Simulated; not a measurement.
# PBa, PBEsol: a self-consistent calculation at fixed positions

Program: an electronic-structure code (development build), plane waves with its own PAW datasets. The system is an isolated atom, molecule or cluster in a periodic box.

## Input

Lengths are in Å, energies in eV and positions fractional. Keys for the starting density, mixing and convergence are left out.

```yaml
crystal:
  lattice:
    - [11.333923, 0.0, 0.0]
    - [0.0, 13.039742, 0.0]
    - [0.0, 0.0, 14.832717]
  atoms:
    - { symbol: P, position: [0.951808, 0.28245, 0.659087] }
    - { symbol: Ba, position: [0.120593, 0.403509, 0.417348] }
kpoints:
  mp_grid: { grid: [1, 1, 1], shift: [0.0, 0.0, 0.0] }
magnetization:
  spin_polarized: false
scf:
  occupations: { method: cold, width: 0.1102 }
  lower_state_search: "off"
hamiltonian:
  pseudopotentials: { kind: paw }
  xc: pbesol
basis:
  ecutwfc: 420
```

## Result

- Free energy: -6596.3375 eV per cell, -3298.1688 eV per atom (its zero depends on the PAW datasets)
- Energy extrapolated to zero smearing: -6596.3063 eV per cell
- Valence electrons: 15
- k-points at the start of the run: 1
- Spin: not polarised

Electrons near each atom are the smooth valence density's integral over a sphere (radii in Å: P 1.39, Ba 1.40). The spheres may overlap, only waves up to 11 Å⁻¹ are summed, and the values aren't ionic charges.

| Atom | Electrons |
|---|---|
| P 1 | 3.79 |
| Ba 2 | 7.22 |

Long-wave Fourier components of the smooth valence density, as its integral over the cell times exp(-iG·r), in electrons:

| h k l | d, Å | Re | Im |
|---|---|---|---|
| 0 0 1 | 14.833 | -10.6 | -0.08 |
| 0 1 0 | 13.040 | -8.33 | -10.1 |
| 1 0 0 | 11.334 | 11.1 | -4.46 |
| 0 1 1 | 9.793 | 8.16 | 9.36 |
| 0 1 -1 | 9.793 | 4.88 | 4.20 |
| 1 0 1 | 9.006 | -11.7 | 4.97 |
| 1 0 -1 | 9.006 | -3.72 | 3.21 |
| 1 1 0 | 8.554 | -7.57 | -3.47 |
| 1 -1 0 | 8.554 | -3.94 | 12.0 |
| 0 0 2 | 7.416 | 2.12 | 2.50 |
| 1 1 1 | 7.410 | 10.7 | 5.55 |
| 1 1 -1 | 7.410 | 2.04 | -2.59 |
| 1 -1 1 | 7.410 | 3.06 | -9.71 |
| 1 -1 -1 | 7.410 | 2.08 | -7.67 |

This state isn't known to be the ground state.
